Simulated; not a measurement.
# Sn2Cd2S8Li4, r2SCAN: a self-consistent calculation at fixed positions

Program: an electronic-structure code (development build), plane waves with its own PAW datasets. The cell is strained, with displaced atoms. It was generated, and needn't be a real material.

## Input

Lengths are in Å, energies in eV and positions fractional. Keys for the starting density, mixing and convergence are left out.

```yaml
crystal:
  lattice:
    - [7.910359, -0.095159, -0.131254]
    - [-0.083352, 6.707509, 0.195837]
    - [-0.107053, 0.182353, 6.305628]
  atoms:
    - { symbol: Sn, position: [0.491882, 0.162484, 0.808349] }
    - { symbol: Sn, position: [0.029238, 0.848961, 0.307924] }
    - { symbol: Cd, position: [0.504905, 0.845807, 0.319976] }
    - { symbol: Cd, position: [0.003326, 0.128032, 0.799546] }
    - { symbol: S, position: [0.49083, 0.183344, 0.187728] }
    - { symbol: S, position: [0.010135, 0.818158, 0.687843] }
    - { symbol: S, position: [0.514661, 0.834699, 0.704518] }
    - { symbol: S, position: [0.985118, 0.157148, 0.202106] }
    - { symbol: S, position: [0.24104, 0.310433, 0.677635] }
    - { symbol: S, position: [0.243433, 0.66613, 0.205927] }
    - { symbol: S, position: [0.765216, 0.336875, 0.687096] }
    - { symbol: S, position: [0.75938, 0.684552, 0.21213] }
    - { symbol: Li, position: [0.250511, 0.34178, 0.285919] }
    - { symbol: Li, position: [0.264423, 0.651064, 0.799192] }
    - { symbol: Li, position: [0.789117, 0.340052, 0.295351] }
    - { symbol: Li, position: [0.746325, 0.658524, 0.813424] }
kpoints:
  mp_grid: { grid: [3, 3, 3], shift: [0.0, 0.5, 0.5] }
magnetization:
  spin_polarized: false
scf:
  occupations: { method: fermi_dirac }
  lower_state_search: "off"
hamiltonian:
  pseudopotentials: { kind: paw }
  xc: r2scan
basis:
  ecutwfc: 500
```

## Result

- Free energy: -36694.5833 eV per cell, -2293.4115 eV per atom (its zero depends on the PAW datasets)
- Energy extrapolated to zero smearing: -36694.5833 eV per cell
- Valence electrons: 128
- k-points at the start of the run: 14
- Spin: not polarised

Electrons near each atom are the smooth valence density's integral over a sphere (radii in Å: Sn 1.40, Cd 1.40, S 1.32, Li 1.40). The spheres may overlap, only waves up to 11 Å⁻¹ are summed, and the values aren't ionic charges.

| Atom | Electrons |
|---|---|
| Sn 1 | 12.36 |
| Sn 2 | 12.63 |
| Cd 3 | 18.94 |
| Cd 4 | 19.07 |
| S 5 | 5.46 |
| S 6 | 5.57 |
| S 7 | 5.51 |
| S 8 | 5.63 |
| S 9 | 5.51 |
| S 10 | 5.54 |
| S 11 | 5.37 |
| S 12 | 5.43 |
| Li 13 | 3.08 |
| Li 14 | 2.85 |
| Li 15 | 3.07 |
| Li 16 | 2.97 |

Long-wave Fourier components of the smooth valence density, as the integral over the cell of the density times exp(-iG·r), in electrons:

| h k l | d, Å | Re | Im |
|---|---|---|---|
| 1 0 0 | 7.905 | 1.53 | -2.39 |
| 0 1 0 | 6.698 | 31.0 | 1.46 |
| 0 0 1 | 6.295 | -3.17 | 0.14 |
| 1 -1 0 | 5.169 | 2.55 | 7.04 |
| 1 1 0 | 5.053 | 2.02 | -9.60 |
| 1 0 -1 | 5.004 | 3.95 | -9.93 |
| 1 0 1 | 4.848 | 2.81 | 10.6 |
| 0 1 1 | 4.725 | 33.0 | -11.6 |
| 0 1 -1 | 4.461 | -32.8 | -15.3 |
| 1 -1 -1 | 4.130 | 2.45 | -11.6 |
| 1 1 1 | 3.985 | 2.82 | 8.93 |
| 2 0 0 | 3.953 | 41.3 | -2.42 |
| 1 1 -1 | 3.898 | 2.93 | -3.07 |
| 1 -1 1 | 3.872 | 5.13 | 7.05 |

This state isn't known to be the ground state.
